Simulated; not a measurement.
# Co2Ta4, r2SCAN: a self-consistent calculation at fixed positions

Program: an electronic-structure code (development build), plane waves with its own PAW datasets. The cell matches entry 1524529 of the Crystallography Open Database, at 1.013 times its volume per atom.

## Input

Lengths are in Å, energies in eV and positions fractional. Keys for the starting density, mixing and convergence are left out.

```yaml
crystal:
  lattice:
    - [0.0, 0.0, 4.990416]
    - [3.07118, -3.07118, 2.495208]
    - [3.07118, 3.07118, -2.495208]
  atoms:
    - { symbol: Co, position: [0.25, 0.0, 0.0] }
    - { symbol: Co, position: [0.75, 0.0, 0.0] }
    - { symbol: Ta, position: [0.6602, 0.5, 0.8204] }
    - { symbol: Ta, position: [0.1602, 0.1796, 0.5] }
    - { symbol: Ta, position: [0.3398, 0.5, 0.1796] }
    - { symbol: Ta, position: [0.8398, 0.8204, 0.5] }
kpoints:
  mp_grid: { grid: [5, 4, 4], shift: [0.5, 0.5, 0.5] }
magnetization:
  spin_polarized: false
scf:
  occupations: { method: fermi_dirac }
  lower_state_search: "off"
hamiltonian:
  pseudopotentials: { kind: paw }
  xc: r2scan
basis:
  ecutwfc: 500
```

## Result

- Free energy: -50041.4910 eV per cell, -8340.2485 eV per atom (its zero depends on the PAW datasets)
- Energy extrapolated to zero smearing: -50041.3981 eV per cell
- Valence electrons: 86
- k-points at the start of the run: 26
- Spin: not polarised

Electrons near each atom are the smooth valence density's integral over a sphere (radii in Å: Co 1.39, Ta 1.40). The spheres may overlap, only waves up to 11 Å⁻¹ are summed, and the values aren't ionic charges.

| Atom | Electrons |
|---|---|
| Co 1 | 17.35 |
| Co 2 | 17.35 |
| Ta 3 | 11.24 |
| Ta 4 | 11.24 |
| Ta 5 | 11.24 |
| Ta 6 | 11.24 |

Long-wave Fourier components of the smooth valence density, as its integral over the cell times exp(-iG·r), in electrons:

| h k l | d, Å | Re | Im |
|---|---|---|---|
| 0 0 1 | 4.343 | 18.7 | 0.00 |
| 0 1 0 | 4.343 | 18.7 | 0.00 |
| 0 1 1 | 3.071 | 14.0 | 0.00 |
| 0 1 -1 | 3.071 | 14.0 | 0.00 |
| 2 1 -1 | 2.495 | -2.45 | 0.00 |
| 1 0 1 | 2.406 | -14.6 | 0.00 |
| 1 0 -2 | 2.406 | 14.6 | 0.00 |
| 1 1 1 | 2.406 | 14.6 | 0.00 |
| 1 1 -2 | 2.406 | -14.6 | 0.00 |
| 1 2 0 | 2.406 | -14.6 | 0.00 |
| 1 2 -1 | 2.406 | 14.6 | 0.00 |
| 1 -1 0 | 2.406 | 14.6 | 0.00 |
| 1 -1 -1 | 2.406 | -14.6 | 0.00 |
| 0 0 2 | 2.172 | 23.3 | 0.00 |

This state isn't known to be the ground state.
